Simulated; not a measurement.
# GaMn3NAu3Mg3, r2SCAN +U: a self-consistent calculation at fixed positions

Program: an electronic-structure code (development build), plane waves with its own PAW datasets. The cell is a stack of two films. It was generated, and needn't be a real material.

## Input

Lengths are in Å, energies in eV and positions fractional. Keys for the starting density, mixing and convergence are left out.

```yaml
crystal:
  lattice:
    - [3.470325, 0.021763, -0.15817]
    - [-0.021763, -3.546194, 0.014432]
    - [-0.584704, -0.053352, 13.670581]
  atoms:
    - { symbol: Ga, position: [0.120954, 0.250051, 0.262386] }
    - { symbol: Mn, position: [0.592246, 0.2256, 0.09429], spin: 4.5 }
    - { symbol: Mn, position: [0.122076, 0.730779, 0.08767], spin: -4.5 }
    - { symbol: Mn, position: [0.615007, 0.747692, 0.266308], spin: 4.5 }
    - { symbol: "N", position: [0.613148, 0.761571, 0.090392] }
    - { symbol: Au, position: [0.133384, 0.166894, 0.433086] }
    - { symbol: Au, position: [0.135144, 0.125728, 0.6287] }
    - { symbol: Au, position: [0.143942, 0.162601, 0.838301] }
    - { symbol: Mg, position: [0.638159, 0.675017, 0.524251] }
    - { symbol: Mg, position: [0.672404, 0.61079, 0.732757] }
    - { symbol: Mg, position: [0.618367, 0.694142, 0.935438] }
kpoints:
  mp_grid: { grid: [5, 5, 2], shift: [0.5, 0.0, 0.0] }
magnetization:
  spin_polarized: true
scf:
  occupations: { method: fermi_dirac }
hamiltonian:
  pseudopotentials: { kind: paw }
  xc: r2scan
  hubbard:
    projectors: all-electron-ortho-atomic
    sites: [{ species: Mn, l: d, u_eff: 5.86 }]
basis:
  ecutwfc: 500
```

## Result

- Free energy: -61150.0788 eV per cell, -5559.0981 eV per atom (its zero depends on the PAW datasets)
- Energy extrapolated to zero smearing: -61150.0275 eV per cell
- Valence electrons: 150
- k-points at the start of the run: 26
- Spin: collinear
- Total spin moment of the cell: about 4.0 μB

Electrons near each atom are the smooth valence density's integral over a sphere (radii in Å: Ga 1.40, Mn 1.40, N 1.02, Au 1.40, Mg 1.40). The spheres may overlap, only waves up to 11 Å⁻¹ are summed, and the values aren't ionic charges. The spin moments are the program's own, from other spheres that don't overlap.

| Atom | Electrons | Spin moment, μB |
|---|---|---|
| Ga 1 | 12.63 | -0.12 |
| Mn 2 | 15.69 | 3.10 |
| Mn 3 | 15.80 | -3.14 |
| Mn 4 | 14.27 | 4.04 |
| N 5 | 5.78 | 0.00 |
| Au 6 | 18.03 | 0.01 |
| Au 7 | 17.98 | -0.01 |
| Au 8 | 17.96 | 0.00 |
| Mg 9 | 9.09 | -0.01 |
| Mg 10 | 9.08 | 0.00 |
| Mg 11 | 9.27 | 0.00 |

Long-wave Fourier components of the smooth valence density, as its integral over the cell times exp(-iG·r), in electrons:

| h k l | d, Å | Re | Im |
|---|---|---|---|
| 0 0 1 | 13.630 | 4.63 | -9.15 |
| 0 0 2 | 6.815 | -2.87 | -11.6 |
| 0 0 3 | 4.543 | -8.11 | -5.82 |
| 0 1 0 | 3.546 | 11.7 | -8.44 |
| 1 0 0 | 3.460 | 6.26 | -11.1 |
| 0 1 1 | 3.438 | -0.62 | 15.6 |
| 1 0 -1 | 3.427 | -16.2 | 1.91 |
| 0 1 -1 | 3.426 | -12.5 | 11.0 |
| 0 0 4 | 3.407 | -7.16 | -16.9 |
| 1 0 1 | 3.285 | -8.82 | 15.2 |
| 1 0 -2 | 3.201 | -9.40 | -6.12 |
| 0 1 2 | 3.155 | 10.6 | 6.85 |
| 0 1 -2 | 3.136 | -7.07 | 4.05 |
| 1 0 2 | 2.981 | 2.93 | 6.48 |

This state isn't known to be the ground state.
